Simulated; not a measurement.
# Gd3In3Au3, a composed functional: a self-consistent calculation at fixed positions

Program: an electronic-structure code (development build), plane waves with its own PAW datasets. The cell is strained, with displaced atoms. It was generated, and needn't be a real material.

## Input

Lengths are in Å, energies in eV and positions fractional. Keys for the starting density, mixing and convergence are left out.

```yaml
crystal:
  lattice:
    - [3.575681, 6.411643, -0.019164]
    - [-3.857858, 6.574558, 0.017081]
    - [-0.018803, -0.000624, 3.88343]
  atoms:
    - { symbol: Gd, position: [0.592135, 0.407622, 0.495846] }
    - { symbol: Gd, position: [0.424791, 0.978792, 0.49026] }
    - { symbol: Gd, position: [0.990704, 0.592065, 0.516422] }
    - { symbol: In, position: [0.26828, 0.748146, 0.994769] }
    - { symbol: In, position: [0.752971, 0.995141, 0.010229] }
    - { symbol: In, position: [0.016982, 0.230538, 0.008423] }
    - { symbol: Au, position: [0.325629, 0.34752, 0.997975] }
    - { symbol: Au, position: [0.669864, 0.669629, 0.991592] }
    - { symbol: Au, position: [0.011696, 0.995807, 0.484987] }
kpoints:
  mp_grid: { grid: [3, 3, 5], shift: [0.5, 0.5, 0.5] }
magnetization:
  spin_polarized: false
scf:
  occupations: { method: fermi_dirac }
  lower_state_search: "off"
hamiltonian:
  pseudopotentials: { kind: paw }
  xc: { exchange: { rpbe: 0.23, rpw86: 0.77 }, correlation: lyp }
basis:
  ecutwfc: 420
```

## Result

- Free energy: -84608.2883 eV per cell, -9400.9209 eV per atom (its zero depends on the PAW datasets)
- Energy extrapolated to zero smearing: -84607.8688 eV per cell
- Valence electrons: 150
- k-points at the start of the run: 23
- Spin: not polarised

Electrons near each atom are the smooth valence density's integral over a sphere (radii in Å: Gd 1.40, In 1.40, Au 1.40). The spheres may overlap, only waves up to 11 Å⁻¹ are summed, and the values aren't ionic charges.

| Atom | Electrons |
|---|---|
| Gd 1 | 15.98 |
| Gd 2 | 16.02 |
| Gd 3 | 16.00 |
| In 4 | 11.79 |
| In 5 | 11.75 |
| In 6 | 11.76 |
| Au 7 | 18.06 |
| Au 8 | 18.16 |
| Au 9 | 18.22 |

Long-wave Fourier components of the smooth valence density, as its integral over the cell times exp(-iG·r), in electrons:

| h k l | d, Å | Re | Im |
|---|---|---|---|
| 0 1 0 | 6.571 | 0.89 | 3.92 |
| 1 1 0 | 6.488 | 0.53 | -2.40 |
| 1 0 0 | 6.329 | -0.27 | -0.26 |
| 0 0 1 | 3.883 | 3.73 | -0.97 |
| 1 2 0 | 3.811 | 19.1 | -12.6 |
| 1 -1 0 | 3.714 | 17.9 | -3.52 |
| 2 1 0 | 3.669 | 13.7 | 3.19 |
| 0 1 1 | 3.355 | -11.2 | -4.48 |
| 1 1 -1 | 3.333 | -8.91 | 3.24 |
| 1 1 1 | 3.331 | -9.90 | -1.01 |
| 0 1 -1 | 3.331 | -7.52 | 2.86 |
| 1 0 -1 | 3.323 | -8.88 | -1.80 |
| 1 0 1 | 3.297 | -8.86 | -1.83 |
| 0 2 0 | 3.286 | 13.7 | 3.20 |

A later search on this cell and these settings reached a state 15 meV per atom lower, so the state above isn't the ground state.
